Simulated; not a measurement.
# Rh2Sn4, PBE: a self-consistent calculation at fixed positions

Program: an electronic-structure code (development build), plane waves with its own PAW datasets. The cell matches entry 1539290 of the Crystallography Open Database, at 1.045 times its volume per atom.

## Input

Lengths are in Å, energies in eV and positions fractional. Keys for the starting density, mixing and convergence are left out.

```yaml
crystal:
  lattice:
    - [-3.246541, 3.246541, 2.863431]
    - [3.246541, -3.246541, 2.863431]
    - [3.246541, 3.246541, -2.863431]
  atoms:
    - { symbol: Rh, position: [0.25, 0.25, 0.0] }
    - { symbol: Rh, position: [0.75, 0.75, 0.0] }
    - { symbol: Sn, position: [0.66, 0.16, 0.82] }
    - { symbol: Sn, position: [0.16, 0.34, 0.5] }
    - { symbol: Sn, position: [0.34, 0.84, 0.18] }
    - { symbol: Sn, position: [0.84, 0.66, 0.5] }
kpoints:
  mp_grid: { grid: [4, 4, 4], shift: [0.0, 0.0, 0.0] }
magnetization:
  spin_polarized: false
scf:
  occupations: { method: gaussian, width: 0.0941 }
  lower_state_search: "off"
hamiltonian:
  pseudopotentials: { kind: paw }
  xc: pbe
basis:
  ecutwfc: 420
```

## Result

- Free energy: -36904.8749 eV per cell, -6150.8125 eV per atom (its zero depends on the PAW datasets)
- Energy extrapolated to zero smearing: -36904.8689 eV per cell
- Valence electrons: 90
- k-points at the start of the run: 13
- Spin: not polarised

Electrons near each atom are the smooth valence density's integral over a sphere (radii in Å: Rh 1.40, Sn 1.40). The spheres may overlap, only waves up to 11 Å⁻¹ are summed, and the values aren't ionic charges.

| Atom | Electrons |
|---|---|
| Rh 1 | 16.31 |
| Rh 2 | 16.31 |
| Sn 3 | 12.27 |
| Sn 4 | 12.27 |
| Sn 5 | 12.27 |
| Sn 6 | 12.27 |

Long-wave Fourier components of the smooth valence density, as its integral over the cell times exp(-iG·r), in electrons:

| h k l | d, Å | Re | Im |
|---|---|---|---|
| 0 0 1 | 4.591 | 15.3 | 0.00 |
| 1 -1 0 | 4.591 | 15.3 | 0.00 |
| 1 -1 1 | 3.247 | 8.13 | 0.00 |
| 1 -1 -1 | 3.247 | 8.13 | 0.00 |
| 1 1 -1 | 2.863 | 10.6 | 0.00 |
| 0 1 -2 | 2.590 | -21.6 | 0.00 |
| 1 0 1 | 2.590 | -21.6 | 0.00 |
| 0 1 1 | 2.590 | 21.6 | 0.00 |
| 1 0 -2 | 2.590 | 21.6 | 0.00 |
| 1 -2 0 | 2.590 | -21.6 | 0.00 |
| 1 -2 1 | 2.590 | 21.6 | 0.00 |
| 2 -1 0 | 2.590 | 21.6 | 0.00 |
| 2 -1 -1 | 2.590 | -21.6 | 0.00 |
| 0 2 -1 | 2.430 | -25.0 | 0.00 |

This state isn't known to be the ground state.
